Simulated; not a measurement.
# CrS2, LDA with spin-orbit coupling: a self-consistent calculation at fixed positions

Program: an electronic-structure code (development build), plane waves with its own PAW datasets. The cell is a crystal's, with a point defect. It was generated, and needn't be a real material.

## Input

Lengths are in Å, energies in eV and positions fractional. Keys for the starting density, mixing and convergence are left out.

```yaml
crystal:
  lattice:
    - [1.768428, 3.042438, 0.006976]
    - [-1.731856, 3.021323, -0.032685]
    - [0.059491, -2.04808, 6.353458]
  atoms:
    - { symbol: Cr, position: [0.000103, 0.011352, 0.004028] }
    - { symbol: S, position: [0.275675, 0.254596, 0.791137] }
    - { symbol: S, position: [0.698923, 0.760431, 0.194984] }
kpoints:
  mp_grid: { grid: [6, 6, 3], shift: [0.0, 0.0, 0.5] }
magnetization:
  noncollinear: true
  spin_orbit: true
scf:
  occupations: { method: fermi_dirac, width: 0.0138 }
hamiltonian:
  pseudopotentials: { kind: paw_fr }
  xc: lda
basis:
  ecutwfc: 420
```

## Result

- Free energy: -5062.7160 eV per cell, -1687.5720 eV per atom (its zero depends on the PAW datasets)
- Energy extrapolated to zero smearing: -5062.7136 eV per cell
- Valence electrons: 26
- k-points at the start of the run: 56
- Spin: spinor wavefunctions, with every site's spin moment under 0.01 μB

Electrons near each atom are the smooth valence density's integral over a sphere (radii in Å: Cr 1.40, S 1.32). The spheres may overlap, only waves up to 11 Å⁻¹ are summed, and the values aren't ionic charges.

| Atom | Electrons |
|---|---|
| Cr 1 | 13.51 |
| S 2 | 5.19 |
| S 3 | 5.29 |

Long-wave Fourier components of the smooth valence density, as the integral over the cell of the density times exp(-iG·r), in electrons:

| h k l | d, Å | Re | Im |
|---|---|---|---|
| 0 0 1 | 6.343 | 15.4 | -0.18 |
| 0 0 2 | 3.172 | 5.08 | -0.89 |
| 1 0 0 | 3.016 | 8.12 | -0.12 |
| 1 1 -1 | 2.998 | 8.90 | -0.45 |
| 0 1 0 | 2.967 | 9.32 | -0.66 |
| 0 1 -1 | 2.894 | 4.53 | 0.01 |
| 1 0 -1 | 2.889 | 4.28 | 0.04 |
| 1 1 0 | 2.881 | 4.38 | -0.83 |
| 1 0 1 | 2.584 | 11.5 | 0.18 |
| 1 1 -2 | 2.567 | 11.7 | -0.38 |
| 0 1 1 | 2.520 | 11.5 | -0.79 |
| 0 1 -2 | 2.391 | 5.95 | 0.09 |
| 1 1 1 | 2.361 | 6.12 | -0.88 |
| 1 0 -2 | 2.361 | 6.58 | 0.37 |

A later search on this cell and these settings reached a lower state, so the state above isn't the ground state.
